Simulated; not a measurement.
# Bi2Ta2S8, revPBE: a self-consistent calculation at fixed positions

Program: an electronic-structure code (development build), plane waves with its own PAW datasets. The cell is a known structure type with other elements put in, then strained and with its atoms displaced. It was generated, and needn't be a real material.

## Input

Lengths are in Å, energies in eV and positions fractional. Keys for the starting density, mixing and convergence are left out.

```yaml
crystal:
  lattice:
    - [4.683622, 0.001887, 0.051024]
    - [2.33819, -9.010919, -0.061453]
    - [-0.073259, -0.065067, -6.598952]
  atoms:
    - { symbol: Bi, position: [0.312213, 0.371635, 0.75861] }
    - { symbol: Bi, position: [0.718898, 0.642969, 0.229752] }
    - { symbol: Ta, position: [0.082543, 0.827194, 0.749961] }
    - { symbol: Ta, position: [0.919082, 0.177699, 0.264158] }
    - { symbol: S, position: [0.994962, 0.003967, 0.004279] }
    - { symbol: S, position: [0.064421, 0.996373, 0.514116] }
    - { symbol: S, position: [0.58741, 0.779471, 0.723488] }
    - { symbol: S, position: [0.385189, 0.248471, 0.255864] }
    - { symbol: S, position: [0.177798, 0.646708, 0.516384] }
    - { symbol: S, position: [0.811779, 0.351601, 0.036777] }
    - { symbol: S, position: [0.812523, 0.358876, 0.47302] }
    - { symbol: S, position: [0.189931, 0.631586, 0.980818] }
kpoints:
  mp_grid: { grid: [4, 2, 3], shift: [0.0, 0.0, 0.0] }
magnetization:
  spin_polarized: false
scf:
  occupations: { method: fermi_dirac }
  lower_state_search: "off"
hamiltonian:
  pseudopotentials: { kind: paw }
  xc: revpbe
basis:
  ecutwfc: 420
```

## Result

- Free energy: -51935.6460 eV per cell, -4327.9705 eV per atom (its zero depends on the PAW datasets)
- Energy extrapolated to zero smearing: -51935.5913 eV per cell
- Valence electrons: 104
- k-points at the start of the run: 14
- Spin: not polarised

Electrons near each atom are the smooth valence density's integral over a sphere (radii in Å: Bi 1.40, Ta 1.40, S 1.32). The spheres may overlap, only waves up to 11 Å⁻¹ are summed, and the values aren't ionic charges.

| Atom | Electrons |
|---|---|
| Bi 1 | 12.54 |
| Bi 2 | 12.55 |
| Ta 3 | 11.80 |
| Ta 4 | 11.90 |
| S 5 | 5.48 |
| S 6 | 5.63 |
| S 7 | 5.48 |
| S 8 | 5.43 |
| S 9 | 5.45 |
| S 10 | 5.57 |
| S 11 | 5.54 |
| S 12 | 5.46 |

Long-wave Fourier components of the smooth valence density, as its integral over the cell times exp(-iG·r), in electrons:

| h k l | d, Å | Re | Im |
|---|---|---|---|
| 0 1 0 | 9.011 | -8.96 | 0.30 |
| 0 0 1 | 6.597 | 0.22 | -0.52 |
| 0 1 1 | 5.373 | -14.0 | 1.33 |
| 0 1 -1 | 5.274 | 9.89 | -0.68 |
| 1 0 0 | 4.533 | 17.9 | -1.51 |
| 1 1 0 | 4.532 | 14.5 | 0.01 |
| 0 2 0 | 4.505 | -16.9 | 1.91 |
| 1 0 -1 | 3.782 | -24.6 | 3.66 |
| 1 1 -1 | 3.764 | 20.6 | -0.56 |
| 0 2 1 | 3.755 | -29.8 | 1.96 |
| 1 1 1 | 3.707 | -22.0 | 4.06 |
| 1 -1 0 | 3.694 | 13.1 | -1.41 |
| 1 2 0 | 3.692 | 14.1 | -5.83 |
| 1 0 1 | 3.691 | 23.2 | -0.63 |

This state isn't known to be the ground state.
